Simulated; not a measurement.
# W2Se4, PBEsol with spin-orbit coupling: a self-consistent calculation at fixed positions

Program: an electronic-structure code (development build), plane waves with its own PAW datasets. The cell is strained, with displaced atoms. It was generated, and needn't be a real material.

## Input

Lengths are in Å, energies in eV and positions fractional. Keys for the starting density, mixing and convergence are left out.

```yaml
crystal:
  lattice:
    - [1.53339, 2.776478, 0.029388]
    - [-1.604202, 2.817362, 0.024472]
    - [0.01938, 0.122591, 12.835806]
  atoms:
    - { symbol: W, position: [0.277383, 0.367898, 0.247972], spin: 1, spin_axis: [0.00151, 0.00955, 0.99995] }
    - { symbol: W, position: [0.647734, 0.692813, 0.746943], spin: 1, spin_axis: [0.00151, 0.00955, 0.99995] }
    - { symbol: Se, position: [0.315555, 0.377093, 0.628283] }
    - { symbol: Se, position: [0.683068, 0.670654, 0.124111] }
    - { symbol: Se, position: [0.315646, 0.339154, 0.884646] }
    - { symbol: Se, position: [0.653863, 0.650657, 0.373694] }
kpoints:
  mp_grid: { grid: [7, 6, 2], shift: [0.5, 0.5, 0.5] }
magnetization:
  noncollinear: true
  spin_orbit: true
scf:
  occupations: { method: methfessel_paxton, width: 0.0345 }
hamiltonian:
  pseudopotentials: { kind: paw_fr }
  xc: pbesol
basis:
  ecutwfc: 420
```

## Result

- Free energy: -42261.1638 eV per cell, -7043.5273 eV per atom (its zero depends on the PAW datasets)
- Energy extrapolated to zero smearing: -42261.1638 eV per cell
- Valence electrons: 92
- k-points at the start of the run: 84
- Spin: spinor wavefunctions, with every site's spin moment under 0.01 μB

Electrons near each atom are the smooth valence density's integral over a sphere (radii in Å: W 1.40, Se 1.40). The spheres may overlap, only waves up to 11 Å⁻¹ are summed, and the values aren't ionic charges.

| Atom | Electrons |
|---|---|
| W 1 | 12.99 |
| W 2 | 12.84 |
| Se 3 | 15.56 |
| Se 4 | 15.49 |
| Se 5 | 15.21 |
| Se 6 | 15.44 |

Long-wave Fourier components of the smooth valence density, as its integral over the cell times exp(-iG·r), in electrons:

| h k l | d, Å | Re | Im |
|---|---|---|---|
| 0 0 1 | 12.834 | 0.94 | -0.49 |
| 0 0 2 | 6.417 | -22.8 | -0.86 |
| 0 0 3 | 4.278 | 2.92 | 1.02 |
| 0 0 4 | 3.208 | -29.1 | 4.03 |
| 1 1 0 | 2.796 | -27.1 | -0.09 |
| 0 1 0 | 2.766 | -30.7 | 2.83 |
| 1 1 1 | 2.743 | -18.1 | 1.72 |
| 1 1 -1 | 2.721 | 10.6 | -0.06 |
| 0 1 1 | 2.708 | 13.8 | -0.20 |
| 1 0 0 | 2.706 | -23.0 | -2.17 |
| 0 1 -1 | 2.701 | -10.4 | -2.06 |
| 1 0 1 | 2.655 | 14.6 | -1.28 |
| 1 0 -1 | 2.641 | -12.8 | 1.37 |
| 1 1 2 | 2.581 | 8.90 | 1.84 |

This state isn't known to be the ground state.
